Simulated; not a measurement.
# Mn2S2, a composed functional: a self-consistent calculation at fixed positions

Program: an electronic-structure code (development build), plane waves with its own PAW datasets. The cell is strained, with displaced atoms. It was generated, and needn't be a real material.

## Input

Lengths are in Å, energies in eV and positions fractional. Keys for the starting density, mixing and convergence are left out.

```yaml
crystal:
  lattice:
    - [-2.632327, -0.052141, 2.626668]
    - [2.67521, 0.01346, 2.669551]
    - [0.065601, 5.197923, -0.038682]
  atoms:
    - { symbol: Mn, position: [0.984692, 0.998097, 0.991723], spin: 4.5 }
    - { symbol: Mn, position: [0.52213, 0.511179, 0.503565], spin: -4.5 }
    - { symbol: S, position: [0.003815, 0.00386, 0.501085] }
    - { symbol: S, position: [0.468779, 0.491, 0.0062] }
kpoints:
  mp_grid: { grid: [3, 3, 2], shift: [0, 0, 0] }
magnetization:
  spin_polarized: true
scf:
  occupations: { method: cold, width: 0.0505 }
hamiltonian:
  pseudopotentials: { kind: paw }
  xc: { preset: r2scan0, exx: 0.35 }
basis:
  ecutwfc: 500
```

## Result

The hybrid ran on the mesh above. Its free energy and density were then corrected to a 5×5×4 mesh, by adding the change that an r2SCAN run showed between the two meshes.

- Free energy: -9621.2597 eV per cell, -2405.3149 eV per atom (its zero depends on the PAW datasets)
- Valence electrons: 42
- k-points at the start of the run: 10
- Spin: collinear
- Total spin moment of the cell: about 0.0 μB

Electrons near each atom are the smooth valence density's integral over a sphere (radii in Å: Mn 1.40, S 1.32). The spheres may overlap, only waves up to 11 Å⁻¹ are summed, and the values aren't ionic charges. The spin moments are the program's own, from other spheres that don't overlap.

| Atom | Electrons | Spin moment, μB |
|---|---|---|
| Mn 1 | 13.80 | 4.55 |
| Mn 2 | 13.79 | -4.57 |
| S 3 | 5.49 | -0.05 |
| S 4 | 5.49 | 0.05 |

Long-wave Fourier components of the smooth valence density, as its integral over the cell times exp(-iG·r), in electrons:

| h k l | d, Å | Re | Im |
|---|---|---|---|
| 0 0 1 | 5.196 | -0.02 | 0.81 |
| 0 1 0 | 3.779 | 0.03 | 0.65 |
| 1 0 0 | 3.718 | 0.13 | 1.90 |
| 0 1 1 | 3.067 | 15.2 | -0.26 |
| 1 0 -1 | 3.065 | 15.2 | -1.39 |
| 0 1 -1 | 3.046 | 15.2 | -1.15 |
| 1 0 1 | 2.984 | 15.0 | -0.48 |
| 1 -1 0 | 2.653 | 23.2 | 0.43 |
| 1 1 0 | 2.648 | 22.9 | -0.54 |
| 0 0 2 | 2.598 | 22.7 | 0.38 |
| 1 -1 -1 | 2.387 | -0.02 | 0.95 |
| 1 1 -1 | 2.373 | 0.08 | 2.63 |
| 1 1 1 | 2.345 | 0.09 | 3.81 |
| 1 -1 1 | 2.339 | -0.05 | 2.15 |

This state isn't known to be the ground state.
